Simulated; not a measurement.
# Al2B2Cl2, PBE: a self-consistent calculation at fixed positions

Program: an electronic-structure code (development build), plane waves with its own PAW datasets. The cell is a known structure type with other elements put in, then strained and with its atoms displaced. It was generated, and needn't be a real material.

## Input

Lengths are in Å, energies in eV and positions fractional. Keys for the starting density, mixing and convergence are left out.

```yaml
crystal:
  lattice:
    - [3.634942, 0.056835, 0.018082]
    - [0.056678, 3.699333, -0.051372]
    - [0.038312, -0.109147, 7.624113]
  atoms:
    - { symbol: Al, position: [0.008619, 0.495235, 0.070282] }
    - { symbol: Al, position: [0.496873, 0.991435, 0.933337] }
    - { symbol: B, position: [0.997179, 0.002597, 0.943552] }
    - { symbol: B, position: [0.500534, 0.502345, 0.067086] }
    - { symbol: Cl, position: [0.980761, 0.010362, 0.305373] }
    - { symbol: Cl, position: [0.527492, 0.489164, 0.691408] }
kpoints:
  mp_grid: { grid: [5, 5, 3], shift: [0.5, 0.0, 0.0] }
magnetization:
  spin_polarized: false
scf:
  occupations: { method: fermi_dirac }
  lower_state_search: "off"
hamiltonian:
  pseudopotentials: { kind: paw }
  xc: pbe
basis:
  ecutwfc: 420
```

## Result

- Free energy: -3540.5229 eV per cell, -590.0871 eV per atom (its zero depends on the PAW datasets)
- Energy extrapolated to zero smearing: -3540.4756 eV per cell
- Valence electrons: 26
- k-points at the start of the run: 38
- Spin: not polarised

Electrons near each atom are the smooth valence density's integral over a sphere (radii in Å: Al 1.40, B 1.15, Cl 1.28). The spheres may overlap, only waves up to 11 Å⁻¹ are summed, and the values aren't ionic charges.

| Atom | Electrons |
|---|---|
| Al 1 | 3.30 |
| Al 2 | 3.23 |
| B 3 | 3.12 |
| B 4 | 3.10 |
| Cl 5 | 6.13 |
| Cl 6 | 6.13 |

Long-wave Fourier components of the smooth valence density, as its integral over the cell times exp(-iG·r), in electrons:

| h k l | d, Å | Re | Im |
|---|---|---|---|
| 0 0 1 | 7.622 | 4.68 | -0.25 |
| 0 0 2 | 3.811 | -2.60 | -0.38 |
| 0 1 0 | 3.697 | -0.02 | -0.57 |
| 1 0 0 | 3.634 | 0.03 | 1.21 |
| 0 1 -1 | 3.364 | 0.12 | 5.92 |
| 1 0 1 | 3.293 | -0.10 | -6.94 |
| 0 1 1 | 3.290 | 0.12 | -5.42 |
| 1 0 -1 | 3.266 | 0.31 | 6.04 |
| 0 1 -2 | 2.692 | 0.06 | -5.70 |
| 1 0 2 | 2.644 | 0.09 | 4.21 |
| 1 1 0 | 2.633 | 7.34 | -0.16 |
| 0 1 2 | 2.616 | 0.04 | 5.94 |
| 1 0 -2 | 2.616 | -0.07 | -5.40 |
| 1 -1 0 | 2.552 | 6.93 | -0.05 |

This state isn't known to be the ground state.
